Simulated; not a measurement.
# F6CrHg, RPBE +U with spin-orbit coupling: a self-consistent calculation at fixed positions

Program: an electronic-structure code (development build), plane waves with its own PAW datasets. The cell matches entry 1525284 of the Crystallography Open Database, at 1.026 times its volume per atom.

## Input

Lengths are in Å, energies in eV and positions fractional. Keys for the starting density, mixing and convergence are left out.

```yaml
crystal:
  lattice:
    - [5.172569, 0.0, 0.0]
    - [-2.586284, 4.479578, 0.0]
    - [0.0, -2.986382, 4.796327]
  atoms:
    - { symbol: F, position: [0.2385, 0.857, 0.7855] }
    - { symbol: F, position: [0.9285, 0.167, 0.7855] }
    - { symbol: F, position: [0.6185, 0.547, 0.7855] }
    - { symbol: F, position: [0.7615, 0.143, 0.2145] }
    - { symbol: F, position: [0.0715, 0.833, 0.2145] }
    - { symbol: F, position: [0.3815, 0.453, 0.2145] }
    - { symbol: Cr, position: [0.0, 0.0, 0.0], spin: 3, spin_axis: [0.77722, 0.60782, -0.16278] }
    - { symbol: Hg, position: [0.5, 0.0, 0.5] }
kpoints:
  mp_grid: { grid: [4, 5, 4], shift: [0.0, 0.0, 0.0] }
magnetization:
  noncollinear: true
  spin_orbit: true
scf:
  occupations: { method: fermi_dirac }
hamiltonian:
  pseudopotentials: { kind: paw_fr }
  xc: rpbe
  hubbard:
    projectors: all-electron-ortho-atomic
    sites: [{ species: Cr, l: d, u_eff: 4.91 }]
basis:
  ecutwfc: 420
```

## Result

- Free energy: -22109.4893 eV per cell, -2763.6862 eV per atom (its zero depends on the PAW datasets)
- Energy extrapolated to zero smearing: -22109.4255 eV per cell
- Valence electrons: 76
- k-points at the start of the run: 42
- Spin: spinor wavefunctions
- Total spin moment of the cell: about (0.0, 0.0, -2.0) μB

Electrons near each atom are the smooth valence density's integral over a sphere (radii in Å: F 0.96, Cr 1.40, Hg 1.40). The spheres may overlap, only waves up to 11 Å⁻¹ are summed, and the values aren't ionic charges. The spin moments are the program's own, under a smooth weight round each atom that overlaps its neighbours', so an atom can show some of a neighbour's spin and they needn't add up to the total.

| Atom | Electrons | Spin moment (x, y, z), μB |
|---|---|---|
| F 1 | 6.69 | 0.00, 0.00, -0.06 |
| F 2 | 6.69 | 0.00, 0.00, -0.06 |
| F 3 | 6.69 | 0.00, 0.00, -0.06 |
| F 4 | 6.69 | 0.00, 0.00, -0.06 |
| F 5 | 6.69 | 0.00, 0.00, -0.06 |
| F 6 | 6.69 | 0.00, 0.00, -0.06 |
| Cr 7 | 14.20 | 0.01, 0.03, -2.42 |
| Hg 8 | 18.32 | 0.00, 0.00, 0.14 |

Eigenvalues of the Hubbard occupation matrices (spin and orbital together):

- Cr 7 3d: 0.08 0.08 0.08 0.21 0.21 0.29 0.29 0.85 0.90 0.95

Long-wave Fourier components of the smooth valence density, as its integral over the cell times exp(-iG·r), in electrons:

| h k l | d, Å | Re | Im |
|---|---|---|---|
| 0 0 1 | 4.796 | 3.75 | 0.00 |
| 1 0 0 | 4.277 | -1.54 | 0.00 |
| 0 1 -1 | 4.277 | -1.54 | 0.00 |
| 1 -1 0 | 4.277 | -1.54 | 0.00 |
| 0 1 0 | 3.803 | 26.7 | 0.00 |
| 1 0 -1 | 3.803 | 26.7 | 0.00 |
| 1 -1 1 | 3.803 | 26.7 | 0.00 |
| 1 0 1 | 2.805 | 19.8 | 0.00 |
| 1 -1 -1 | 2.805 | 19.8 | 0.00 |
| 0 1 -2 | 2.805 | 19.8 | 0.00 |
| 1 1 -1 | 2.586 | 4.57 | 0.00 |
| 1 -2 1 | 2.586 | 4.57 | 0.00 |
| 2 -1 0 | 2.586 | 4.57 | 0.00 |
| 0 1 1 | 2.421 | -3.92 | 0.00 |

This state isn't known to be the ground state.
